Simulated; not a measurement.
# Mg2S6P2, a composed functional: a self-consistent calculation at fixed positions

Program: an electronic-structure code (development build), plane waves with its own PAW datasets. The cell is a known structure type with other elements put in, at an estimated volume. It was generated, and needn't be a real material.

## Input

Lengths are in Å, energies in eV and positions fractional. Keys for the starting density, mixing and convergence are left out.

```yaml
crystal:
  lattice:
    - [6.033868, 0.0, 0.0]
    - [-3.016934, 5.225486, 0.0]
    - [0.0, -3.483654, 6.342279]
  atoms:
    - { symbol: Mg, position: [0.16788, 0.33576, 0.50364] }
    - { symbol: Mg, position: [0.83212, 0.66424, 0.49636] }
    - { symbol: S, position: [0.41104, 0.15724, 0.24522] }
    - { symbol: S, position: [0.08798, 0.49902, 0.24522] }
    - { symbol: S, position: [0.7462, 0.83418, 0.24522] }
    - { symbol: S, position: [0.58896, 0.84276, 0.75478] }
    - { symbol: S, position: [0.91202, 0.50098, 0.75478] }
    - { symbol: S, position: [0.2538, 0.16582, 0.75478] }
    - { symbol: P, position: [0.44516, 0.89032, 0.33548] }
    - { symbol: P, position: [0.55484, 0.10968, 0.66452] }
kpoints:
  mp_grid: { grid: [4, 4, 3], shift: [0.0, 0.0, 0.5] }
magnetization:
  spin_polarized: false
scf:
  occupations: { method: fermi_dirac }
  lower_state_search: "off"
hamiltonian:
  pseudopotentials: { kind: paw }
  xc:
    exchange: { pbe: { weight: 1.0, kappa: 0.537, mu: 0.2283 } }
    correlation: lyp
basis:
  ecutwfc: 420
```

## Result

- Free energy: -10774.0736 eV per cell, -1077.4074 eV per atom (its zero depends on the PAW datasets)
- Energy extrapolated to zero smearing: -10774.0736 eV per cell
- Valence electrons: 66
- k-points at the start of the run: 26
- Spin: not polarised

Electrons near each atom are the smooth valence density's integral over a sphere (radii in Å: Mg 1.40, S 1.32, P 1.39). The spheres may overlap, only waves up to 11 Å⁻¹ are summed, and the values aren't ionic charges.

| Atom | Electrons |
|---|---|
| Mg 1 | 9.06 |
| Mg 2 | 9.06 |
| S 3 | 5.46 |
| S 4 | 5.46 |
| S 5 | 5.46 |
| S 6 | 5.46 |
| S 7 | 5.46 |
| S 8 | 5.46 |
| P 9 | 5.50 |
| P 10 | 5.50 |

Long-wave Fourier components of the smooth valence density, as the integral over the cell of the density times exp(-iG·r), in electrons:

| h k l | d, Å | Re | Im |
|---|---|---|---|
| 0 0 1 | 6.342 | -20.8 | 0.00 |
| 0 1 -1 | 5.039 | 1.95 | 0.00 |
| 1 0 0 | 5.039 | 1.95 | 0.00 |
| 1 -1 0 | 5.039 | 1.95 | 0.00 |
| 0 1 0 | 4.580 | -3.27 | 0.00 |
| 1 0 -1 | 4.580 | -3.27 | 0.00 |
| 1 -1 1 | 4.580 | -3.27 | 0.00 |
| 1 0 1 | 3.518 | -6.58 | 0.00 |
| 1 -1 -1 | 3.518 | -6.58 | 0.00 |
| 0 1 -2 | 3.518 | -6.58 | 0.00 |
| 0 0 2 | 3.171 | -4.24 | 0.00 |
| 0 1 1 | 3.076 | 8.21 | 0.00 |
| 1 0 -2 | 3.076 | 8.21 | 0.00 |
| 1 -1 2 | 3.076 | 8.21 | 0.00 |

This state isn't known to be the ground state.
